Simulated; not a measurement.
# Re2B2Cs, HSE06: a self-consistent calculation at fixed positions

Program: an electronic-structure code (development build), plane waves with its own PAW datasets. The cell is a known structure type with other elements put in, at an estimated volume. It was generated, and needn't be a real material.

## Input

Lengths are in Å, energies in eV and positions fractional. Keys for the starting density, mixing and convergence are left out.

```yaml
crystal:
  lattice:
    - [0.0, 4.037271, 0.0]
    - [4.037271, 0.0, 0.0]
    - [2.018636, 2.018636, -5.851735]
  atoms:
    - { symbol: Re, position: [0.75, 0.25, 0.5] }
    - { symbol: Re, position: [0.25, 0.75, 0.5] }
    - { symbol: B, position: [0.375, 0.375, 0.25] }
    - { symbol: B, position: [0.625, 0.625, 0.75] }
    - { symbol: Cs, position: [0.0, 0.0, 0.0] }
kpoints:
  mp_grid: { grid: [3, 3, 2], shift: [0, 0, 0] }
magnetization:
  spin_polarized: false
scf:
  occupations: { method: fermi_dirac }
hamiltonian:
  pseudopotentials: { kind: paw }
  xc: hse06
basis:
  ecutwfc: 420
```

## Result

The hybrid ran on the mesh above. Its free energy and density were then corrected to a 5×5×3 mesh, by adding the change that a PBE run showed between the two meshes.

- Free energy: -27718.5941 eV per cell, -5543.7188 eV per atom (its zero depends on the PAW datasets)
- Valence electrons: 45
- k-points at the start of the run: 8
- Spin: not polarised

Electrons near each atom are the smooth valence density's integral over a sphere (radii in Å: Re 1.40, B 1.15, Cs 1.40). The spheres may overlap, only waves up to 11 Å⁻¹ are summed, and the values aren't ionic charges.

| Atom | Electrons |
|---|---|
| Re 1 | 13.37 |
| Re 2 | 13.37 |
| B 3 | 2.40 |
| B 4 | 2.40 |
| Cs 5 | 6.80 |

Long-wave Fourier components of the smooth valence density, as its integral over the cell times exp(-iG·r), in electrons:

| h k l | d, Å | Re | Im |
|---|---|---|---|
| 0 0 1 | 5.852 | -18.6 | 0.00 |
| 0 1 1 | 3.817 | 1.90 | 0.00 |
| 1 0 0 | 3.817 | 1.90 | 0.00 |
| 0 1 0 | 3.817 | 1.90 | 0.00 |
| 1 0 1 | 3.817 | 1.90 | 0.00 |
| 0 0 2 | 2.926 | 16.0 | 0.00 |
| 1 1 1 | 2.855 | -10.4 | 0.00 |
| 1 -1 0 | 2.855 | -10.4 | 0.00 |
| 0 1 2 | 2.805 | 4.30 | 0.00 |
| 1 0 2 | 2.805 | 4.30 | 0.00 |
| 0 1 -1 | 2.805 | 4.30 | 0.00 |
| 1 0 -1 | 2.805 | 4.30 | 0.00 |
| 1 -1 -1 | 2.566 | 15.4 | 0.00 |
| 1 1 0 | 2.566 | 15.4 | 0.00 |

This state isn't known to be the ground state.
